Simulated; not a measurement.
# ZnP2K4, PBEsol: a self-consistent calculation at fixed positions

Program: an electronic-structure code (development build), plane waves with its own PAW datasets. The cell matches entry 7222947 of the Crystallography Open Database, at 1.049 times its volume per atom.

## Input

Lengths are in Å, energies in eV and positions fractional. Keys for the starting density, mixing and convergence are left out.

```yaml
crystal:
  lattice:
    - [5.754554, 0.0, 0.0]
    - [-2.877277, 4.983592, 0.0]
    - [0.0, -3.322391, 8.839427]
  atoms:
    - { symbol: Zn, position: [0.0, 0.0, 0.0] }
    - { symbol: P, position: [0.0845, 0.169, 0.2535] }
    - { symbol: P, position: [0.9155, 0.831, 0.7465] }
    - { symbol: K, position: [0.3894, 0.7788, 0.1682] }
    - { symbol: K, position: [0.6106, 0.2212, 0.8318] }
    - { symbol: K, position: [0.2086, 0.4172, 0.6258] }
    - { symbol: K, position: [0.7914, 0.5828, 0.3742] }
kpoints:
  mp_grid: { grid: [4, 4, 2], shift: [0.0, 0.0, 0.0] }
magnetization:
  spin_polarized: false
scf:
  occupations: { method: fermi_dirac }
  lower_state_search: "off"
hamiltonian:
  pseudopotentials: { kind: paw }
  xc: pbesol
basis:
  ecutwfc: 420
```

## Result

- Free energy: -10827.6751 eV per cell, -1546.8107 eV per atom (its zero depends on the PAW datasets)
- Energy extrapolated to zero smearing: -10827.6725 eV per cell
- Valence electrons: 58
- k-points at the start of the run: 14
- Spin: not polarised

Electrons near each atom are the smooth valence density's integral over a sphere (radii in Å: Zn 1.40, P 1.39, K 1.40). The spheres may overlap, only waves up to 11 Å⁻¹ are summed, and the values aren't ionic charges.

| Atom | Electrons |
|---|---|
| Zn 1 | 11.41 |
| P 2 | 4.35 |
| P 3 | 4.35 |
| K 4 | 7.84 |
| K 5 | 7.84 |
| K 6 | 7.82 |
| K 7 | 7.82 |

Long-wave Fourier components of the smooth valence density, as its integral over the cell times exp(-iG·r), in electrons:

| h k l | d, Å | Re | Im |
|---|---|---|---|
| 0 0 1 | 8.839 | 7.74 | 0.00 |
| 0 1 -1 | 4.898 | 9.67 | 0.00 |
| 1 0 0 | 4.898 | 9.67 | 0.00 |
| 1 -1 0 | 4.898 | 9.67 | 0.00 |
| 0 1 0 | 4.665 | 4.29 | 0.00 |
| 1 0 -1 | 4.665 | 4.29 | 0.00 |
| 1 -1 1 | 4.665 | 4.29 | 0.00 |
| 0 0 2 | 4.420 | -3.98 | 0.00 |
| 1 0 1 | 3.984 | 1.09 | 0.00 |
| 1 -1 -1 | 3.984 | 1.09 | 0.00 |
| 0 1 -2 | 3.984 | 1.09 | 0.00 |
| 0 1 1 | 3.632 | 27.0 | 0.00 |
| 1 0 -2 | 3.632 | 27.0 | 0.00 |
| 1 -1 2 | 3.632 | 27.0 | 0.00 |

This state isn't known to be the ground state.
